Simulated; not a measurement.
# NiLa, a composed functional: a self-consistent calculation at fixed positions

Program: an electronic-structure code (development build), plane waves with its own PAW datasets. The cell is a known structure type with other elements put in, at an estimated volume. It was generated, and needn't be a real material.

## Input

Lengths are in Å, energies in eV and positions fractional. Keys for the starting density, mixing and convergence are left out.

```yaml
crystal:
  lattice:
    - [3.580713, 0.0, 0.0]
    - [0.0, 3.580713, 0.0]
    - [0.0, 0.0, 3.580713]
  atoms:
    - { symbol: Ni, position: [0.0, 0.0, 0.0] }
    - { symbol: La, position: [0.5, 0.5, 0.5] }
kpoints:
  mp_grid: { grid: [3, 3, 3], shift: [0, 0, 0] }
magnetization:
  spin_polarized: false
scf:
  occupations: { method: fermi_dirac, width: 0.0621 }
hamiltonian:
  pseudopotentials: { kind: paw }
  xc:
    exchange: pbe
    correlation: pbe
    exx: { coeff: 0.123, omega: 0.265 }
basis:
  ecutwfc: 420
```

## Result

The hybrid ran on the mesh above. Its free energy and density were then corrected to a 5×5×5 mesh, by adding the change that a PBE run showed between the two meshes.

- Free energy: -12091.3913 eV per cell, -6045.6956 eV per atom (its zero depends on the PAW datasets)
- Valence electrons: 29
- k-points at the start of the run: 4
- Spin: not polarised

Electrons near each atom are the smooth valence density's integral over a sphere (radii in Å: Ni 1.38, La 1.40). The spheres may overlap, only waves up to 11 Å⁻¹ are summed, and the values aren't ionic charges.

| Atom | Electrons |
|---|---|
| Ni 1 | 17.44 |
| La 2 | 8.31 |

Long-wave Fourier components of the smooth valence density, as the integral over the cell of the density times exp(-iG·r), in electrons:

| h k l | d, Å | Re | Im |
|---|---|---|---|
| 0 0 1 | 3.581 | 9.59 | 0.00 |
| 0 1 0 | 3.581 | 9.59 | 0.00 |
| 1 0 0 | 3.581 | 9.59 | 0.00 |
| 0 1 1 | 2.532 | 15.3 | 0.00 |
| 0 1 -1 | 2.532 | 15.3 | 0.00 |
| 1 0 1 | 2.532 | 15.3 | 0.00 |
| 1 0 -1 | 2.532 | 15.3 | 0.00 |
| 1 1 0 | 2.532 | 15.3 | 0.00 |
| 1 -1 0 | 2.532 | 15.3 | 0.00 |
| 1 1 1 | 2.067 | 9.05 | 0.00 |
| 1 1 -1 | 2.067 | 9.05 | 0.00 |
| 1 -1 1 | 2.067 | 9.05 | 0.00 |
| 1 -1 -1 | 2.067 | 9.05 | 0.00 |
| 0 0 2 | 1.790 | 10.3 | 0.00 |

This state isn't known to be the ground state. Spin polarisation was switched off, and a magnetic state may lie much lower.
